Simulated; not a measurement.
# C3OSH6, a composed functional: a self-consistent calculation at fixed positions

Program: an electronic-structure code (development build), plane waves with its own PAW datasets. The system is an isolated atom, molecule or cluster in a periodic box.

## Input

Lengths are in Å, energies in eV and positions fractional. Keys for the starting density, mixing and convergence are left out.

```yaml
crystal:
  lattice:
    - [11.417615, 0.0, 0.0]
    - [0.0, 11.312842, 0.0]
    - [0.0, 0.0, 12.530152]
  atoms:
    - { symbol: C, position: [0.542730213, 0.523492997, 0.597183629] }
    - { symbol: O, position: [0.499489969, 0.608386742, 0.525745498] }
    - { symbol: S, position: [0.620670559, 0.413289231, 0.522579458] }
    - { symbol: C, position: [0.551700091, 0.456943044, 0.400045397] }
    - { symbol: C, position: [0.467034068, 0.552570497, 0.432720805] }
    - { symbol: H, position: [0.472064931, 0.482521164, 0.637379143] }
    - { symbol: H, position: [0.598922665, 0.566338224, 0.654350746] }
    - { symbol: H, position: [0.614641009, 0.491666692, 0.345649254] }
    - { symbol: H, position: [0.506580545, 0.38284257, 0.365323668] }
    - { symbol: H, position: [0.379329441, 0.513411197, 0.44089701] }
    - { symbol: H, position: [0.458914434, 0.61715743, 0.365054875] }
kpoints:
  mp_grid: { grid: [1, 1, 1], shift: [0, 0, 0] }
magnetization:
  spin_polarized: false
scf:
  occupations: { method: fermi_dirac }
hamiltonian:
  pseudopotentials: { kind: paw }
  xc: { exchange: pbe, correlation: pbe, exx: { coeff: 0.382 } }
basis:
  ecutwfc: 420
```

## Result

- Free energy: -2318.9340 eV per cell, -210.8122 eV per atom (its zero depends on the PAW datasets)
- Valence electrons: 30
- k-points at the start of the run: 1
- Spin: not polarised

Electrons near each atom are the smooth valence density's integral over a sphere (radii in Å: C 1.06, O 0.95, S 1.32, H 0.66). The spheres may overlap, only waves up to 11 Å⁻¹ are summed, and the values aren't ionic charges.

| Atom | Electrons |
|---|---|
| C 1 | 4.80 |
| O 2 | 6.06 |
| S 3 | 5.78 |
| C 4 | 4.65 |
| C 5 | 4.92 |
| H 6 | 0.94 |
| H 7 | 0.90 |
| H 8 | 0.92 |
| H 9 | 0.90 |
| H 10 | 0.89 |
| H 11 | 0.85 |

Long-wave Fourier components of the smooth valence density, as its integral over the cell times exp(-iG·r), in electrons:

| h k l | d, Å | Re | Im |
|---|---|---|---|
| 0 0 1 | 12.530 | -25.4 | -0.88 |
| 1 0 0 | 11.418 | -26.1 | 5.56 |
| 0 1 0 | 11.313 | -25.6 | 1.87 |
| 1 0 1 | 8.439 | 21.1 | -3.79 |
| 1 0 -1 | 8.439 | 22.9 | -5.50 |
| 0 1 1 | 8.397 | 20.7 | -0.97 |
| 0 1 -1 | 8.397 | 22.3 | -2.58 |
| 1 1 0 | 8.036 | 24.8 | -7.31 |
| 1 -1 0 | 8.036 | 19.9 | -2.11 |
| 1 1 1 | 6.764 | -19.4 | 5.18 |
| 1 1 -1 | 6.764 | -22.5 | 7.53 |
| 1 -1 1 | 6.764 | -16.6 | 1.08 |
| 1 -1 -1 | 6.764 | -16.3 | 1.70 |
| 0 0 2 | 6.265 | 14.6 | 0.90 |

This state isn't known to be the ground state.
